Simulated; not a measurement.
# IrY, LDA: a self-consistent calculation at fixed positions

Program: an electronic-structure code (development build), plane waves with its own PAW datasets. The cell is a known structure type with other elements put in, then strained and with its atoms displaced. It was generated, and needn't be a real material.

## Input

Lengths are in Å, energies in eV and positions fractional. Keys for the starting density, mixing and convergence are left out.

```yaml
crystal:
  lattice:
    - [3.338586, 0.02328, -0.05541]
    - [0.02328, 3.437943, 0.028447]
    - [-0.05541, 0.028447, 3.467958]
  atoms:
    - { symbol: Ir, position: [0.485519, 0.483428, 0.52167] }
    - { symbol: "Y", position: [0.018687, 0.008904, 0.019616] }
kpoints:
  mp_grid: { grid: [5, 5, 5], shift: [0.0, 0.0, 0.0] }
magnetization:
  spin_polarized: false
scf:
  occupations: { method: fermi_dirac }
  lower_state_search: "off"
hamiltonian:
  pseudopotentials: { kind: paw }
  xc: lda
basis:
  ecutwfc: 420
```

## Result

- Free energy: -15410.5916 eV per cell, -7705.2958 eV per atom (its zero depends on the PAW datasets)
- Energy extrapolated to zero smearing: -15410.5910 eV per cell
- Valence electrons: 28
- k-points at the start of the run: 63
- Spin: not polarised

Electrons near each atom are the smooth valence density's integral over a sphere (radii in Å: Ir 1.40, Y 1.40). The spheres may overlap, only waves up to 11 Å⁻¹ are summed, and the values aren't ionic charges.

| Atom | Electrons |
|---|---|
| Ir 1 | 15.95 |
| Y 2 | 9.08 |

Long-wave Fourier components of the smooth valence density, as its integral over the cell times exp(-iG·r), in electrons:

| h k l | d, Å | Re | Im |
|---|---|---|---|
| 0 0 1 | 3.466 | -5.17 | 0.79 |
| 0 1 0 | 3.437 | -5.14 | -1.54 |
| 1 0 0 | 3.337 | -5.06 | -1.72 |
| 0 1 1 | 2.462 | 11.9 | -0.97 |
| 1 0 -1 | 2.444 | 11.6 | 1.79 |
| 0 1 -1 | 2.420 | 11.4 | 2.10 |
| 1 1 0 | 2.411 | 11.4 | 0.82 |
| 1 -1 0 | 2.378 | 11.4 | -0.34 |
| 1 0 1 | 2.366 | 11.1 | -1.24 |
| 1 -1 -1 | 1.993 | -2.70 | -0.51 |
| 1 1 -1 | 1.991 | -2.43 | -1.95 |
| 1 1 1 | 1.969 | -2.79 | -1.12 |
| 1 -1 1 | 1.929 | -2.57 | 0.29 |
| 0 0 2 | 1.733 | 5.95 | -1.61 |

This state isn't known to be the ground state.
